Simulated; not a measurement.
# Co2Si2Ho, PBE: a self-consistent calculation at fixed positions

Program: an electronic-structure code (development build), plane waves with its own PAW datasets. The cell is a known structure type with other elements put in, then strained and with its atoms displaced. It was generated, and needn't be a real material.

## Input

Lengths are in Å, energies in eV and positions fractional. Keys for the starting density, mixing and convergence are left out.

```yaml
crystal:
  lattice:
    - [-0.008473, 3.892617, -0.007343]
    - [3.862616, -0.008473, -0.000855]
    - [1.928185, 1.951635, -5.046721]
  atoms:
    - { symbol: Co, position: [0.809549, 0.213558, 0.507826] }
    - { symbol: Co, position: [0.254134, 0.738528, 0.482625] }
    - { symbol: Si, position: [0.363865, 0.36457, 0.200183] }
    - { symbol: Si, position: [0.594157, 0.606636, 0.753741] }
    - { symbol: Ho, position: [0.033133, 0.984745, 0.98999] }
kpoints:
  mp_grid: { grid: [5, 5, 4], shift: [0.5, 0.0, 0.5] }
magnetization:
  spin_polarized: false
scf:
  occupations: { method: fermi_dirac }
  lower_state_search: "off"
hamiltonian:
  pseudopotentials: { kind: paw }
  xc: pbe
basis:
  ecutwfc: 420
```

## Result

- Free energy: -22843.5358 eV per cell, -4568.7072 eV per atom (its zero depends on the PAW datasets)
- Energy extrapolated to zero smearing: -22843.1664 eV per cell
- Valence electrons: 63
- k-points at the start of the run: 50
- Spin: not polarised

Electrons near each atom are the smooth valence density's integral over a sphere (radii in Å: Co 1.39, Si 1.40, Ho 1.40). The spheres may overlap, only waves up to 11 Å⁻¹ are summed, and the values aren't ionic charges.

| Atom | Electrons |
|---|---|
| Co 1 | 16.94 |
| Co 2 | 16.87 |
| Si 3 | 3.83 |
| Si 4 | 3.87 |
| Ho 5 | 19.08 |

Long-wave Fourier components of the smooth valence density, as its integral over the cell times exp(-iG·r), in electrons:

| h k l | d, Å | Re | Im |
|---|---|---|---|
| 0 0 1 | 5.043 | -11.9 | 0.33 |
| 1 0 1 | 3.636 | 5.72 | -1.82 |
| 1 0 0 | 3.627 | 17.1 | -4.48 |
| 0 1 1 | 3.608 | 12.4 | 1.78 |
| 0 1 0 | 3.607 | 14.9 | 1.55 |
| 1 -1 0 | 2.748 | -8.08 | 4.31 |
| 1 1 1 | 2.736 | -9.47 | 0.46 |
| 1 0 2 | 2.549 | 19.9 | -1.80 |
| 1 0 -1 | 2.539 | 9.98 | -2.70 |
| 0 1 2 | 2.536 | 10.3 | 2.42 |
| 0 1 -1 | 2.535 | 8.97 | -0.07 |
| 0 0 2 | 2.521 | 33.1 | 2.50 |
| 1 -1 1 | 2.415 | 31.0 | -9.29 |
| 1 -1 -1 | 2.410 | 31.0 | -12.2 |

This state isn't known to be the ground state.
